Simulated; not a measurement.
# H3K2N2, PBE: a self-consistent calculation at fixed positions

Program: an electronic-structure code (development build), plane waves with its own PAW datasets. The cell is a crystal's, with a point defect. It was generated, and needn't be a real material.

## Input

Lengths are in Å, energies in eV and positions fractional. Keys for the starting density, mixing and convergence are left out.

```yaml
crystal:
  lattice:
    - [4.632022, -0.057177, -0.074047]
    - [-0.048674, 3.830608, 0.007425]
    - [-0.735145, 0.019615, 6.149855]
  atoms:
    - { symbol: H, position: [0.285795, 0.050598, 0.88323] }
    - { symbol: H, position: [0.700473, 0.52985, 0.127656] }
    - { symbol: H, position: [0.305384, 0.475184, 0.88521] }
    - { symbol: K, position: [0.231495, 0.268172, 0.292943] }
    - { symbol: K, position: [0.768782, 0.749521, 0.699564] }
    - { symbol: "N", position: [0.288891, 0.256771, 0.788487] }
    - { symbol: "N", position: [0.713306, 0.759386, 0.221417] }
kpoints:
  mp_grid: { grid: [4, 5, 3], shift: [0.0, 0.5, 0.0] }
magnetization:
  spin_polarized: false
scf:
  occupations: { method: fermi_dirac }
  lower_state_search: "off"
hamiltonian:
  pseudopotentials: { kind: paw }
  xc: pbe
total_charge: -2
basis:
  ecutwfc: 420
```

## Result

- Free energy: -3881.9964 eV per cell, -554.5709 eV per atom (its zero depends on the PAW datasets)
- Energy extrapolated to zero smearing: -3881.9656 eV per cell
- Valence electrons: 33
- k-points at the start of the run: 31
- Spin: not polarised

Electrons near each atom are the smooth valence density's integral over a sphere (radii in Å: H 0.66, K 1.40, N 1.02). The spheres may overlap, only waves up to 11 Å⁻¹ are summed, and the values aren't ionic charges.

| Atom | Electrons |
|---|---|
| H 1 | 1.06 |
| H 2 | 0.94 |
| H 3 | 0.98 |
| K 4 | 7.96 |
| K 5 | 7.97 |
| N 6 | 5.29 |
| N 7 | 4.88 |

Long-wave Fourier components of the smooth valence density, as its integral over the cell times exp(-iG·r), in electrons:

| h k l | d, Å | Re | Im |
|---|---|---|---|
| 0 0 1 | 6.137 | -0.48 | 0.19 |
| 1 0 0 | 4.590 | -1.19 | -0.63 |
| 1 0 -1 | 3.938 | 1.03 | -0.86 |
| 0 1 0 | 3.830 | -1.33 | -0.04 |
| 1 0 1 | 3.459 | -3.15 | -1.04 |
| 0 1 1 | 3.254 | -2.67 | 0.01 |
| 0 1 -1 | 3.244 | 2.27 | -1.22 |
| 0 0 2 | 3.069 | -15.0 | 0.57 |
| 1 -1 0 | 2.976 | 17.3 | 0.26 |
| 1 1 0 | 2.906 | -16.6 | 0.47 |
| 1 -1 -1 | 2.778 | -3.81 | -0.54 |
| 1 0 -2 | 2.726 | -8.60 | 0.25 |
| 1 1 -1 | 2.715 | 3.66 | -0.23 |
| 1 -1 1 | 2.588 | 1.70 | -0.24 |

This state isn't known to be the ground state.
